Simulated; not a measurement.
# Hg3Sn2O6, r2SCAN: a self-consistent calculation at fixed positions

Program: an electronic-structure code (development build), plane waves with its own PAW datasets. The cell is a known structure type with other elements put in, then strained and with its atoms displaced. It was generated, and needn't be a real material.

## Input

Lengths are in Å, energies in eV and positions fractional. Keys for the starting density, mixing and convergence are left out.

```yaml
crystal:
  lattice:
    - [0.010996, 3.948478, -0.007797]
    - [3.995588, 0.010996, -0.01418]
    - [2.039971, 1.999905, -10.298319]
  atoms:
    - { symbol: Hg, position: [0.562054, 0.482847, 0.014413] }
    - { symbol: Sn, position: [0.060155, 0.089361, 0.794262] }
    - { symbol: Sn, position: [0.876819, 0.930517, 0.181488] }
    - { symbol: O, position: [0.196496, 0.222226, 0.613835] }
    - { symbol: O, position: [0.833998, 0.834776, 0.396716] }
    - { symbol: Hg, position: [0.660422, 0.68122, 0.627866] }
    - { symbol: Hg, position: [0.335952, 0.309978, 0.353647] }
    - { symbol: O, position: [0.12507, 0.59047, 0.828162] }
    - { symbol: O, position: [0.560934, 0.082241, 0.839895] }
    - { symbol: O, position: [0.877675, 0.403945, 0.152087] }
    - { symbol: O, position: [0.445345, 0.942061, 0.190191] }
kpoints:
  mp_grid: { grid: [5, 5, 2], shift: [0.5, 0.5, 0.0] }
magnetization:
  spin_polarized: false
scf:
  occupations: { method: fermi_dirac }
  lower_state_search: "off"
hamiltonian:
  pseudopotentials: { kind: paw }
  xc: r2scan
basis:
  ecutwfc: 500
```

## Result

- Free energy: -56960.3933 eV per cell, -5178.2176 eV per atom (its zero depends on the PAW datasets)
- Energy extrapolated to zero smearing: -56960.3458 eV per cell
- Valence electrons: 124
- k-points at the start of the run: 26
- Spin: not polarised

Electrons near each atom are the smooth valence density's integral over a sphere (radii in Å: Hg 1.40, Sn 1.40, O 0.95). The spheres may overlap, only waves up to 11 Å⁻¹ are summed, and the values aren't ionic charges.

| Atom | Electrons |
|---|---|
| Hg 1 | 18.53 |
| Sn 2 | 12.94 |
| Sn 3 | 13.36 |
| O 4 | 5.64 |
| O 5 | 5.48 |
| Hg 6 | 18.32 |
| Hg 7 | 18.33 |
| O 8 | 5.70 |
| O 9 | 5.72 |
| O 10 | 5.83 |
| O 11 | 5.92 |

Long-wave Fourier components of the smooth valence density, as its integral over the cell times exp(-iG·r), in electrons:

| h k l | d, Å | Re | Im |
|---|---|---|---|
| 0 0 1 | 10.287 | 5.51 | -2.26 |
| 0 0 2 | 5.144 | -14.3 | -5.61 |
| 0 1 1 | 3.927 | -11.5 | -3.99 |
| 0 1 0 | 3.917 | -5.43 | -4.45 |
| 1 0 1 | 3.881 | -2.55 | 11.5 |
| 1 0 0 | 3.875 | -11.5 | 8.29 |
| 0 1 2 | 3.463 | -4.60 | 6.51 |
| 0 1 -1 | 3.442 | 2.55 | -1.87 |
| 0 0 3 | 3.429 | 6.88 | -2.71 |
| 1 0 2 | 3.428 | 6.62 | 9.98 |
| 1 0 -1 | 3.416 | -1.80 | 2.95 |
| 0 1 3 | 2.877 | -39.5 | -2.65 |
| 0 1 -2 | 2.856 | -38.1 | -0.96 |
| 1 0 3 | 2.854 | -33.4 | -8.24 |

This state isn't known to be the ground state.
